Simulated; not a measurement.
# Fe2N4C2, r2SCAN: a self-consistent calculation at fixed positions

Program: an electronic-structure code (development build), plane waves with its own PAW datasets. The cell is a slab in vacuum. It was generated, and needn't be a real material.

## Input

Lengths are in Å, energies in eV and positions fractional. Keys for the starting density, mixing and convergence are left out.

```yaml
crystal:
  lattice:
    - [3.348128, 0.0, 0.0]
    - [1.665308, 2.896017, 0.0]
    - [0.0, 0.0, 25.3437909]
  atoms:
    - { symbol: Fe, position: [0.019504, 0.983005, 0.38030668], spin: 4.0 }
    - { symbol: Fe, position: [0.981279, 0.014794, 0.57433547], spin: -4.0 }
    - { symbol: "N", position: [0.647945, 0.665471, 0.33538787] }
    - { symbol: "N", position: [0.323401, 0.381984, 0.52538597] }
    - { symbol: "N", position: [0.625778, 0.667842, 0.6180786] }
    - { symbol: "N", position: [0.324324, 0.357038, 0.42748261] }
    - { symbol: C, position: [0.687044, 0.654245, 0.66461213] }
    - { symbol: C, position: [0.34009, 0.31087, 0.475074] }
kpoints:
  mp_grid: { grid: [6, 6, 1], shift: [0.0, 0.0, 0.0] }
magnetization:
  spin_polarized: true
scf:
  occupations: { method: fermi_dirac }
hamiltonian:
  pseudopotentials: { kind: paw }
  xc: r2scan
efield:
  axis: 3
  dipole_correction: true
  amplitude: 0.254
basis:
  ecutwfc: 500
```

## Result

- Free energy: -11008.4000 eV per cell, -1376.0500 eV per atom (its zero depends on the PAW datasets)
- Energy extrapolated to zero smearing: -11008.3653 eV per cell
- Valence electrons: 60
- k-points at the start of the run: 20
- Spin: collinear
- Total spin moment of the cell: about -0.1 μB

Electrons near each atom are the smooth valence density's integral over a sphere (radii in Å: Fe 1.40, N 1.02, C 1.06). The spheres may overlap, only waves up to 11 Å⁻¹ are summed, and the values aren't ionic charges. The spin moments are the program's own, from other spheres that don't overlap.

| Atom | Electrons | Spin moment, μB |
|---|---|---|
| Fe 1 | 15.04 | 3.55 |
| Fe 2 | 15.06 | -3.46 |
| N 3 | 4.40 | -0.04 |
| N 4 | 5.21 | -0.03 |
| N 5 | 5.43 | -0.02 |
| N 6 | 5.38 | 0.03 |
| C 7 | 4.27 | -0.03 |
| C 8 | 5.05 | 0.00 |

Long-wave Fourier components of the smooth valence density, as the integral over the cell of the density times exp(-iG·r), in electrons:

| h k l | d, Å | Re | Im |
|---|---|---|---|
| 0 0 1 | 25.344 | -47.2 | -3.25 |
| 0 0 2 | 12.672 | 17.7 | 2.59 |
| 0 0 3 | 8.448 | 9.88 | 2.82 |
| 0 0 4 | 6.336 | -22.0 | -10.0 |
| 0 0 5 | 5.069 | 18.5 | 14.4 |
| 0 0 6 | 4.224 | -8.81 | -12.9 |
| 0 0 7 | 3.620 | 1.51 | 6.06 |
| 0 0 8 | 3.168 | 1.10 | 2.73 |
| 1 0 0 | 2.902 | 12.8 | -0.76 |
| 0 1 0 | 2.896 | 12.1 | 0.87 |
| 1 1 0 | 2.895 | 15.1 | -0.02 |
| 1 0 1 | 2.884 | -14.5 | 0.57 |
| 1 0 -1 | 2.884 | -7.05 | 5.51 |
| 0 1 1 | 2.877 | -11.0 | -0.58 |

This state isn't known to be the ground state.
